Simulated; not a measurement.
# SeCs2Cl6, a composed functional: a self-consistent calculation at fixed positions

Program: an electronic-structure code (development build), plane waves with its own PAW datasets. The cell is strained, with displaced atoms. It was generated, and needn't be a real material.

## Input

Lengths are in Å, energies in eV and positions fractional. Keys for the starting density, mixing and convergence are left out.

```yaml
crystal:
  lattice:
    - [-0.060425, 5.069115, 5.116919]
    - [4.985863, 0.101093, 4.955401]
    - [5.160019, 5.081753, -0.073063]
  atoms:
    - { symbol: Se, position: [0.006276, 0.003749, 0.996951] }
    - { symbol: Cs, position: [0.257728, 0.234331, 0.259105] }
    - { symbol: Cs, position: [0.74766, 0.764277, 0.748163] }
    - { symbol: Cl, position: [0.770811, 0.236476, 0.216757] }
    - { symbol: Cl, position: [0.252086, 0.769679, 0.23327] }
    - { symbol: Cl, position: [0.231261, 0.784143, 0.76071] }
    - { symbol: Cl, position: [0.763562, 0.232503, 0.770954] }
    - { symbol: Cl, position: [0.241046, 0.222917, 0.766406] }
    - { symbol: Cl, position: [0.778063, 0.765501, 0.225176] }
kpoints:
  mp_grid: { grid: [3, 3, 3], shift: [0.5, 0.0, 0.0] }
magnetization:
  spin_polarized: false
scf:
  occupations: { method: fermi_dirac }
  lower_state_search: "off"
hamiltonian:
  pseudopotentials: { kind: paw }
  xc: { exchange: r2scan, correlation: pbesol }
basis:
  ecutwfc: 500
```

## Result

- Free energy: -23406.9431 eV per cell, -2600.7715 eV per atom (its zero depends on the PAW datasets)
- Energy extrapolated to zero smearing: -23406.9431 eV per cell
- Valence electrons: 76
- k-points at the start of the run: 14
- Spin: not polarised

Electrons near each atom are the smooth valence density's integral over a sphere (radii in Å: Se 1.40, Cs 1.40, Cl 1.28). The spheres may overlap, only waves up to 11 Å⁻¹ are summed, and the values aren't ionic charges.

| Atom | Electrons |
|---|---|
| Se 1 | 15.03 |
| Cs 2 | 6.70 |
| Cs 3 | 6.70 |
| Cl 4 | 6.27 |
| Cl 5 | 6.23 |
| Cl 6 | 6.27 |
| Cl 7 | 6.24 |
| Cl 8 | 6.27 |
| Cl 9 | 6.25 |

Long-wave Fourier components of the smooth valence density, as the integral over the cell of the density times exp(-iG·r), in electrons:

| h k l | d, Å | Re | Im |
|---|---|---|---|
| 0 0 1 | 5.947 | 18.1 | 0.38 |
| 1 0 0 | 5.928 | 16.8 | -0.67 |
| 1 1 1 | 5.837 | 17.3 | -0.61 |
| 0 1 0 | 5.683 | 19.6 | -0.33 |
| 0 1 1 | 5.098 | 13.2 | 0.57 |
| 1 1 0 | 5.068 | 13.0 | -1.85 |
| 1 0 1 | 5.023 | 12.8 | 1.21 |
| 1 0 -1 | 3.681 | 11.8 | 0.46 |
| 1 1 2 | 3.620 | 11.6 | -0.39 |
| 2 1 1 | 3.601 | 11.3 | 0.06 |
| 1 -1 0 | 3.538 | 11.2 | -1.29 |
| 0 1 -1 | 3.535 | 11.3 | -1.56 |
| 1 2 1 | 3.514 | 11.4 | -1.46 |
| 0 1 2 | 3.123 | 9.41 | -0.05 |

This state isn't known to be the ground state.
